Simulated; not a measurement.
# Si2Lu2Al, PBE: a self-consistent calculation at fixed positions

Program: an electronic-structure code (development build), plane waves with its own PAW datasets. The cell is a known structure type with other elements put in, at an estimated volume. It was generated, and needn't be a real material.

## Input

Lengths are in Å, energies in eV and positions fractional. Keys for the starting density, mixing and convergence are left out.

```yaml
crystal:
  lattice:
    - [0.0, 0.0, 3.934211]
    - [4.182858, -2.804756, 1.967106]
    - [4.182858, 2.804756, -1.967106]
  atoms:
    - { symbol: Si, position: [0.79, 0.71, 0.29] }
    - { symbol: Si, position: [0.21, 0.29, 0.71] }
    - { symbol: Lu, position: [0.5, 0.71218, 0.71218] }
    - { symbol: Lu, position: [0.5, 0.28782, 0.28782] }
    - { symbol: Al, position: [0.0, 0.0, 0.0] }
kpoints:
  mp_grid: { grid: [6, 4, 4], shift: [0.0, 0.5, 0.5] }
magnetization:
  spin_polarized: false
scf:
  occupations: { method: fermi_dirac }
  lower_state_search: "off"
hamiltonian:
  pseudopotentials: { kind: paw }
  xc: pbe
basis:
  ecutwfc: 420
```

## Result

- Free energy: -31277.3836 eV per cell, -6255.4767 eV per atom (its zero depends on the PAW datasets)
- Energy extrapolated to zero smearing: -31277.3514 eV per cell
- Valence electrons: 61
- k-points at the start of the run: 32
- Spin: not polarised

Electrons near each atom are the smooth valence density's integral over a sphere (radii in Å: Si 1.40, Lu 1.40, Al 1.40). The spheres may overlap, only waves up to 11 Å⁻¹ are summed, and the values aren't ionic charges.

| Atom | Electrons |
|---|---|
| Si 1 | 3.63 |
| Si 2 | 3.63 |
| Lu 3 | 22.99 |
| Lu 4 | 22.99 |
| Al 5 | 2.28 |

Long-wave Fourier components of the smooth valence density, as its integral over the cell times exp(-iG·r), in electrons:

| h k l | d, Å | Re | Im |
|---|---|---|---|
| 0 0 1 | 4.659 | -9.51 | 0.00 |
| 0 1 0 | 4.659 | -9.51 | 0.00 |
| 0 1 1 | 4.183 | -30.3 | 0.00 |
| 1 0 -1 | 3.560 | 6.48 | 0.00 |
| 1 1 0 | 3.560 | 6.48 | 0.00 |
| 1 0 0 | 3.221 | -34.4 | 0.00 |
| 1 1 -1 | 3.221 | -34.4 | 0.00 |
| 0 1 -1 | 2.805 | 31.7 | 0.00 |
| 1 0 -2 | 2.552 | 27.9 | 0.00 |
| 1 1 1 | 2.552 | 27.9 | 0.00 |
| 1 2 0 | 2.552 | 27.9 | 0.00 |
| 1 -1 -1 | 2.552 | 27.9 | 0.00 |
| 0 1 2 | 2.497 | 19.7 | 0.00 |
| 0 2 1 | 2.497 | 19.7 | 0.00 |

This state isn't known to be the ground state.
